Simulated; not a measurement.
# Fe4Ti4O12, PBE +U: a self-consistent calculation at fixed positions

Program: an electronic-structure code (development build), plane waves with its own PAW datasets. The cell matches entry 9000909 of the Crystallography Open Database, at 1.015 times its volume per atom.

## Input

Lengths are in Å, energies in eV and positions fractional. Keys for the starting density, mixing and convergence are left out.

```yaml
crystal:
  lattice:
    - [2.57695854, -1.48780158, 9.50580103]
    - [-2.57695854, 1.48781163, 4.75290052]
    - [2.57695854, 4.46342485, 0.0]
  atoms:
    - { symbol: Fe, position: [0.35689, 0.35689, 0.0], spin: 4.0 }
    - { symbol: Fe, position: [0.85689, 0.35689, 0.5], spin: -4.0 }
    - { symbol: Fe, position: [0.14311, 0.64311, 0.5], spin: 4.0 }
    - { symbol: Fe, position: [0.64311, 0.64311, 0.0], spin: -4.0 }
    - { symbol: Ti, position: [0.14722, 0.14722, 0.0], spin: 1.0 }
    - { symbol: Ti, position: [0.64722, 0.14722, 0.5], spin: -1.0 }
    - { symbol: Ti, position: [0.35278, 0.85278, 0.5], spin: 1.0 }
    - { symbol: Ti, position: [0.85278, 0.85278, 0.0], spin: -1.0 }
    - { symbol: O, position: [0.39206, 0.95076, 0.17209] }
    - { symbol: O, position: [0.89206, 0.95076, 0.67209] }
    - { symbol: O, position: [0.085365, 0.56415, 0.134605] }
    - { symbol: O, position: [0.585365, 0.56415, 0.634605] }
    - { symbol: O, position: [0.257455, 0.21997, 0.693305] }
    - { symbol: O, position: [0.757455, 0.21997, 0.193305] }
    - { symbol: O, position: [0.10794, 0.04924, 0.32791] }
    - { symbol: O, position: [0.60794, 0.04924, 0.82791] }
    - { symbol: O, position: [0.414635, 0.43585, 0.365395] }
    - { symbol: O, position: [0.914635, 0.43585, 0.865395] }
    - { symbol: O, position: [0.242545, 0.78003, 0.806695] }
    - { symbol: O, position: [0.742545, 0.78003, 0.306695] }
kpoints:
  mp_grid: { grid: [3, 4, 4], shift: [0.0, 0.0, 0.5] }
magnetization:
  spin_polarized: true
scf:
  occupations: { method: fermi_dirac }
hamiltonian:
  pseudopotentials: { kind: paw }
  xc: pbe
  hubbard:
    projectors: all-electron-ortho-atomic
    sites:
      - { species: Fe, l: d, u_eff: 3.52 }
      - { species: Ti, l: d, u_eff: 3.12 }
basis:
  ecutwfc: 420
```

## Result

- Free energy: -34729.6630 eV per cell, -1736.4831 eV per atom (its zero depends on the PAW datasets)
- Energy extrapolated to zero smearing: -34729.6630 eV per cell
- Valence electrons: 184
- k-points at the start of the run: 24
- Spin: collinear
- Total spin moment of the cell: about 0.0 μB

Electrons near each atom are the smooth valence density's integral over a sphere (radii in Å: Fe 1.40, Ti 1.40, O 0.95). The spheres may overlap, only waves up to 11 Å⁻¹ are summed, and the values aren't ionic charges. The spin moments are the program's own, from other spheres that don't overlap.

| Atom | Electrons | Spin moment, μB |
|---|---|---|
| Fe 1 | 15.28 | 3.41 |
| Fe 2 | 15.28 | -3.41 |
| Fe 3 | 15.28 | 3.41 |
| Fe 4 | 15.28 | -3.41 |
| Ti 5 | 11.79 | 0.00 |
| Ti 6 | 11.79 | 0.00 |
| Ti 7 | 11.79 | 0.00 |
| Ti 8 | 11.79 | 0.00 |
| O 9 | 5.75 | 0.00 |
| O 10 | 5.75 | 0.00 |
| O 11 | 5.75 | 0.04 |
| O 12 | 5.75 | -0.04 |
| O 13 | 5.75 | 0.04 |
| O 14 | 5.75 | -0.04 |
| O 15 | 5.75 | 0.00 |
| O 16 | 5.75 | 0.00 |
| O 17 | 5.75 | 0.04 |
| O 18 | 5.75 | -0.04 |
| O 19 | 5.75 | 0.04 |
| O 20 | 5.75 | -0.04 |

Long-wave Fourier components of the smooth valence density, as its integral over the cell times exp(-iG·r), in electrons:

| h k l | d, Å | Re | Im |
|---|---|---|---|
| 2 1 0 | 4.753 | 8.09 | 0.00 |
| 1 0 1 | 4.260 | -6.65 | 0.00 |
| 0 1 0 | 4.260 | -6.64 | 0.00 |
| 1 0 -1 | 4.260 | -6.70 | 0.00 |
| 1 1 1 | 3.783 | -26.6 | 0.00 |
| 1 1 -1 | 3.783 | -26.7 | 0.00 |
| 2 0 0 | 3.783 | -26.6 | 0.00 |
| 2 2 0 | 2.785 | -57.2 | 0.00 |
| 3 1 1 | 2.785 | -57.0 | 0.00 |
| 3 1 -1 | 2.785 | -57.5 | 0.00 |
| 0 0 2 | 2.577 | 43.2 | 0.00 |
| 1 -1 -1 | 2.577 | 42.9 | 0.00 |
| 1 -1 1 | 2.577 | 42.9 | 0.00 |
| 3 2 1 | 2.403 | 3.90 | 0.00 |

This state isn't known to be the ground state.
